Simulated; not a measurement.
# K2CdBr4, r2SCAN: a self-consistent calculation at fixed positions

Program: an electronic-structure code (development build), plane waves with its own PAW datasets. The cell is a known structure type with other elements put in, then strained and with its atoms displaced. It was generated, and needn't be a real material.

## Input

Lengths are in Å, energies in eV and positions fractional. Keys for the starting density, mixing and convergence are left out.

```yaml
crystal:
  lattice:
    - [-0.005228, 5.347989, 0.131052]
    - [5.267059, -0.005228, -0.268118]
    - [3.061128, 2.461099, -8.51271]
  atoms:
    - { symbol: K, position: [0.39724, 0.391184, 0.279728] }
    - { symbol: K, position: [0.632275, 0.641994, 0.740293] }
    - { symbol: Cd, position: [0.987373, 0.016269, 0.976519] }
    - { symbol: Br, position: [0.156729, 0.178541, 0.68269] }
    - { symbol: Br, position: [0.843099, 0.861483, 0.282026] }
    - { symbol: Br, position: [0.514486, 0.024185, 0.978913] }
    - { symbol: Br, position: [0.958679, 0.464548, 0.001036] }
kpoints:
  mp_grid: { grid: [4, 4, 2], shift: [0.0, 0.5, 0.0] }
magnetization:
  spin_polarized: false
scf:
  occupations: { method: fermi_dirac, width: 0.1331 }
  lower_state_search: "off"
hamiltonian:
  pseudopotentials: { kind: paw }
  xc: r2scan
basis:
  ecutwfc: 500
```

## Result

- Free energy: -22534.3827 eV per cell, -3219.1975 eV per atom (its zero depends on the PAW datasets)
- Energy extrapolated to zero smearing: -22534.3827 eV per cell
- Valence electrons: 66
- k-points at the start of the run: 16
- Spin: not polarised

Electrons near each atom are the smooth valence density's integral over a sphere (radii in Å: K 1.40, Cd 1.40, Br 1.40). The spheres may overlap, only waves up to 11 Å⁻¹ are summed, and the values aren't ionic charges.

| Atom | Electrons |
|---|---|
| K 1 | 7.79 |
| K 2 | 7.80 |
| Cd 3 | 18.88 |
| Br 4 | 6.17 |
| Br 5 | 6.15 |
| Br 6 | 6.23 |
| Br 7 | 6.25 |

Long-wave Fourier components of the smooth valence density, as its integral over the cell times exp(-iG·r), in electrons:

| h k l | d, Å | Re | Im |
|---|---|---|---|
| 0 0 1 | 8.404 | 25.3 | 3.23 |
| 1 0 0 | 5.166 | 12.4 | 4.20 |
| 0 1 1 | 5.160 | 15.4 | 0.87 |
| 1 0 1 | 5.021 | 14.9 | 6.85 |
| 0 1 0 | 4.870 | 12.7 | -3.27 |
| 0 0 2 | 4.202 | 4.62 | 5.73 |
| 0 1 2 | 4.040 | 17.6 | -0.67 |
| 1 0 -1 | 3.965 | 16.4 | 1.67 |
| 1 0 2 | 3.775 | 16.9 | 1.88 |
| 1 1 1 | 3.747 | 26.8 | -2.64 |
| 1 -1 0 | 3.740 | 26.7 | 3.46 |
| 0 1 -1 | 3.649 | 16.3 | -4.30 |
| 1 -1 -1 | 3.561 | 4.08 | 0.54 |
| 1 1 2 | 3.471 | 2.48 | 3.04 |

This state isn't known to be the ground state.
